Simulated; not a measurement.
# SnLiMgPd, a composed functional: a self-consistent calculation at fixed positions

Program: an electronic-structure code (development build), plane waves with its own PAW datasets. The cell matches entry 7221473 of the Crystallography Open Database, at 1.029 times its volume per atom.

## Input

Lengths are in Å, energies in eV and positions fractional. Keys for the starting density, mixing and convergence are left out.

```yaml
crystal:
  lattice:
    - [0.0, 3.2406, 3.2406]
    - [3.2406, 0.0, 3.2406]
    - [3.2406, 3.2406, 0.0]
  atoms:
    - { symbol: Sn, position: [0.0, 0.0, 0.0] }
    - { symbol: Li, position: [0.75, 0.75, 0.75] }
    - { symbol: Mg, position: [0.5, 0.5, 0.5] }
    - { symbol: Pd, position: [0.25, 0.25, 0.25] }
kpoints:
  mp_grid: { grid: [3, 3, 3], shift: [0, 0, 0] }
magnetization:
  spin_polarized: false
scf:
  occupations: { method: fermi_dirac }
hamiltonian:
  pseudopotentials: { kind: paw }
  xc: { preset: r2scan0, exx: 0.137 }
basis:
  ecutwfc: 500
```

## Result

The hybrid ran on the mesh above. Its free energy and density were then corrected to a 5×5×5 mesh, by adding the change that an r2SCAN run showed between the two meshes.

- Free energy: -15157.6668 eV per cell, -3789.4167 eV per atom (its zero depends on the PAW datasets)
- Valence electrons: 45
- k-points at the start of the run: 4
- Spin: not polarised

Electrons near each atom are the smooth valence density's integral over a sphere (radii in Å: Sn 1.40, Li 1.40, Mg 1.40, Pd 1.40). The spheres may overlap, only waves up to 11 Å⁻¹ are summed, and the values aren't ionic charges.

| Atom | Electrons |
|---|---|
| Sn 1 | 12.34 |
| Li 2 | 2.82 |
| Mg 3 | 8.95 |
| Pd 4 | 17.43 |

Long-wave Fourier components of the smooth valence density, as its integral over the cell times exp(-iG·r), in electrons:

| h k l | d, Å | Re | Im |
|---|---|---|---|
| 0 0 1 | 3.742 | 1.90 | -11.5 |
| 0 1 0 | 3.742 | 1.90 | -11.5 |
| 1 0 0 | 3.742 | 1.90 | -11.5 |
| 1 1 1 | 3.742 | 1.90 | 11.5 |
| 0 1 1 | 3.241 | 1.68 | 0.00 |
| 1 0 1 | 3.241 | 1.68 | 0.00 |
| 1 1 0 | 3.241 | 1.68 | 0.00 |
| 0 1 -1 | 2.292 | 22.8 | 0.00 |
| 1 0 -1 | 2.292 | 22.8 | 0.00 |
| 1 1 2 | 2.292 | 22.8 | 0.00 |
| 1 2 1 | 2.292 | 22.8 | 0.00 |
| 1 -1 0 | 2.292 | 22.8 | 0.00 |
| 2 1 1 | 2.292 | 22.8 | 0.00 |
| 0 1 2 | 1.954 | -0.63 | 5.62 |

This state isn't known to be the ground state.
